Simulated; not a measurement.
# PrSi2Ba2, a composed functional: a self-consistent calculation at fixed positions

Program: an electronic-structure code (development build), plane waves with its own PAW datasets. The cell is a known structure type with other elements put in, at an estimated volume. It was generated, and needn't be a real material.

## Input

Lengths are in Å, energies in eV and positions fractional. Keys for the starting density, mixing and convergence are left out.

```yaml
crystal:
  lattice:
    - [0.0, 4.71917736, 0.0]
    - [4.71917736, 0.0, 0.0]
    - [2.35958918, 2.35958918, -5.88342151]
  atoms:
    - { symbol: Pr, position: [0.0, 0.0, 0.0] }
    - { symbol: Si, position: [0.3648, 0.3648, 0.2704] }
    - { symbol: Si, position: [0.6352, 0.6352, 0.7296] }
    - { symbol: Ba, position: [0.75, 0.25, 0.5] }
    - { symbol: Ba, position: [0.25, 0.75, 0.5] }
kpoints:
  mp_grid: { grid: [4, 4, 3], shift: [0.5, 0.5, 0.0] }
magnetization:
  spin_polarized: false
scf:
  occupations: { method: fermi_dirac }
  lower_state_search: "off"
hamiltonian:
  pseudopotentials: { kind: paw }
  xc: { exchange: rpbe, correlation: lyp }
basis:
  ecutwfc: 420
```

## Result

- Free energy: -20119.1909 eV per cell, -4023.8382 eV per atom (its zero depends on the PAW datasets)
- Energy extrapolated to zero smearing: -20118.9026 eV per cell
- Valence electrons: 41
- k-points at the start of the run: 16
- Spin: not polarised

Electrons near each atom are the smooth valence density's integral over a sphere (radii in Å: Pr 1.40, Si 1.40, Ba 1.40). The spheres may overlap, only waves up to 11 Å⁻¹ are summed, and the values aren't ionic charges.

| Atom | Electrons |
|---|---|
| Pr 1 | 10.38 |
| Si 2 | 3.49 |
| Si 3 | 3.49 |
| Ba 4 | 7.81 |
| Ba 5 | 7.81 |

Long-wave Fourier components of the smooth valence density, as its integral over the cell times exp(-iG·r), in electrons:

| h k l | d, Å | Re | Im |
|---|---|---|---|
| 0 0 1 | 5.883 | -5.42 | 0.00 |
| 0 1 1 | 4.380 | 5.23 | 0.00 |
| 1 0 1 | 4.380 | 5.23 | 0.00 |
| 0 1 0 | 4.380 | 5.23 | 0.00 |
| 1 0 0 | 4.380 | 5.23 | 0.00 |
| 1 1 1 | 3.337 | 1.14 | 0.00 |
| 1 -1 0 | 3.337 | 1.13 | 0.00 |
| 0 1 2 | 3.016 | 7.71 | 0.00 |
| 1 0 2 | 3.016 | 7.71 | 0.00 |
| 0 1 -1 | 3.016 | 7.71 | 0.00 |
| 1 0 -1 | 3.016 | 7.71 | 0.00 |
| 0 0 2 | 2.942 | 9.98 | 0.00 |
| 1 1 0 | 2.903 | 11.4 | 0.00 |
| 1 1 2 | 2.903 | 11.4 | 0.00 |

This state isn't known to be the ground state.
